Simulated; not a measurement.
# Mn2Sb2S4Br2, PBEsol +U: a self-consistent calculation at fixed positions

Program: an electronic-structure code (development build), plane waves with its own PAW datasets. The cell matches entry 1528449 of the Crystallography Open Database, at 0.983 times its volume per atom.

## Input

Lengths are in Å, energies in eV and positions fractional. Keys for the starting density, mixing and convergence are left out.

```yaml
crystal:
  lattice:
    - [6.29786908, 1.91431558, 0.0]
    - [6.29786908, -1.91431558, 0.0]
    - [0.16631266, 0.0, -9.52812065]
  atoms:
    - { symbol: Mn, position: [0.0, 0.0, 0.5] }
    - { symbol: Sb, position: [0.291, 0.291, 0.8094] }
    - { symbol: Sb, position: [0.709, 0.709, 0.1906] }
    - { symbol: S, position: [0.924, 0.924, 0.757] }
    - { symbol: S, position: [0.076, 0.076, 0.243] }
    - { symbol: Br, position: [0.366, 0.366, 0.4299] }
    - { symbol: Br, position: [0.634, 0.634, 0.5701] }
    - { symbol: S, position: [0.36, 0.36, 0.04884] }
    - { symbol: S, position: [0.64, 0.64, 0.95116] }
    - { symbol: Mn, position: [0.0, 0.0, 0.0] }
kpoints:
  mp_grid: { grid: [5, 5, 2], shift: [0.0, 0.0, 0.5] }
magnetization:
  spin_polarized: true
scf:
  occupations: { method: gaussian, width: 0.1036 }
hamiltonian:
  pseudopotentials: { kind: paw }
  xc: pbesol
  hubbard:
    projectors: all-electron-ortho-atomic
    sites: [{ species: Mn, l: d, u_eff: 6.14 }]
basis:
  ecutwfc: 420
```

## Result

- Free energy: -29568.8230 eV per cell, -2956.8823 eV per atom (its zero depends on the PAW datasets)
- Energy extrapolated to zero smearing: -29568.8230 eV per cell
- Valence electrons: 98
- k-points at the start of the run: 15
- Spin: collinear
- Total spin moment of the cell: about 0.0 μB

Electrons near each atom are the smooth valence density's integral over a sphere (radii in Å: Mn 1.40, Sb 1.40, S 1.32, Br 1.40). The spheres may overlap, only waves up to 11 Å⁻¹ are summed, and the values aren't ionic charges. The spin moments are the program's own, from other spheres that don't overlap.

| Atom | Electrons | Spin moment, μB |
|---|---|---|
| Mn 1 | 13.85 | 4.53 |
| Sb 2 | 12.96 | -0.01 |
| Sb 3 | 12.96 | -0.01 |
| S 4 | 5.36 | 0.00 |
| S 5 | 5.36 | 0.00 |
| Br 6 | 6.11 | 0.02 |
| Br 7 | 6.11 | 0.02 |
| S 8 | 5.35 | -0.01 |
| S 9 | 5.35 | -0.01 |
| Mn 10 | 13.90 | -4.45 |

Long-wave Fourier components of the smooth valence density, as its integral over the cell times exp(-iG·r), in electrons:

| h k l | d, Å | Re | Im |
|---|---|---|---|
| 0 0 1 | 9.528 | 9.58 | 0.00 |
| 1 1 0 | 6.297 | 7.07 | 0.00 |
| 1 1 1 | 5.296 | -19.4 | 0.00 |
| 1 1 -1 | 5.212 | 3.36 | 0.00 |
| 0 0 2 | 4.764 | 12.8 | 0.00 |
| 1 1 2 | 3.832 | 20.9 | 0.00 |
| 1 1 -2 | 3.768 | 39.9 | 0.00 |
| 0 1 0 | 3.663 | 14.1 | 0.00 |
| 1 0 0 | 3.663 | 14.1 | 0.00 |
| 0 1 1 | 3.425 | 9.70 | 0.00 |
| 1 0 1 | 3.425 | 9.70 | 0.00 |
| 0 1 -1 | 3.413 | -11.9 | 0.00 |
| 1 0 -1 | 3.413 | -11.9 | 0.00 |
| 0 0 3 | 3.176 | -15.3 | 0.00 |

This state isn't known to be the ground state.
